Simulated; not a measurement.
# Sb2Nb, a composed functional: a self-consistent calculation at fixed positions

Program: an electronic-structure code (development build), plane waves with its own PAW datasets. The cell is a known structure type with other elements put in, at an estimated volume. It was generated, and needn't be a real material.

## Input

Lengths are in Å, energies in eV and positions fractional. Keys for the starting density, mixing and convergence are left out.

```yaml
crystal:
  lattice:
    - [3.70393431, 0.0, 0.0]
    - [-1.85196665, 3.2077033, 0.0]
    - [0.0, 0.0, 6.26161087]
  atoms:
    - { symbol: Sb, position: [0.3333, 0.6667, 0.25] }
    - { symbol: Sb, position: [0.6667, 0.3333, 0.75] }
    - { symbol: Nb, position: [0.0, 0.0, 0.0] }
kpoints:
  mp_grid: { grid: [6, 6, 3], shift: [0.0, 0.0, 0.0] }
magnetization:
  spin_polarized: false
scf:
  occupations: { method: fermi_dirac, width: 0.0368 }
  lower_state_search: "off"
hamiltonian:
  pseudopotentials: { kind: paw }
  xc: { exchange: { pbe: 0.23, b88: 0.77 }, correlation: lyp }
basis:
  ecutwfc: 420
```

## Result

- Free energy: -17553.3912 eV per cell, -5851.1304 eV per atom (its zero depends on the PAW datasets)
- Energy extrapolated to zero smearing: -17553.3859 eV per cell
- Valence electrons: 43
- k-points at the start of the run: 34
- Spin: not polarised

Electrons near each atom are the smooth valence density's integral over a sphere (radii in Å: Sb 1.40, Nb 1.40). The spheres may overlap, only waves up to 11 Å⁻¹ are summed, and the values aren't ionic charges.

| Atom | Electrons |
|---|---|
| Sb 1 | 13.33 |
| Sb 2 | 13.33 |
| Nb 3 | 11.70 |

Long-wave Fourier components of the smooth valence density, as its integral over the cell times exp(-iG·r), in electrons:

| h k l | d, Å | Re | Im |
|---|---|---|---|
| 0 0 1 | 6.262 | 11.0 | 0.00 |
| 1 0 0 | 3.208 | -2.01 | 0.00 |
| 0 1 0 | 3.208 | -2.01 | 0.00 |
| 1 -1 0 | 3.208 | -2.02 | 0.00 |
| 0 0 2 | 3.131 | -11.3 | 0.00 |
| 0 1 1 | 2.855 | 21.2 | 0.00 |
| 0 1 -1 | 2.855 | -8.34 | 0.00 |
| 1 0 1 | 2.855 | -8.34 | 0.00 |
| 1 0 -1 | 2.855 | 21.2 | 0.00 |
| 1 -1 1 | 2.855 | 21.2 | 0.00 |
| 1 -1 -1 | 2.855 | -8.33 | 0.00 |
| 0 1 2 | 2.240 | 11.3 | 0.00 |
| 0 1 -2 | 2.240 | 11.2 | 0.00 |
| 1 0 2 | 2.240 | 11.2 | 0.00 |

This state isn't known to be the ground state.
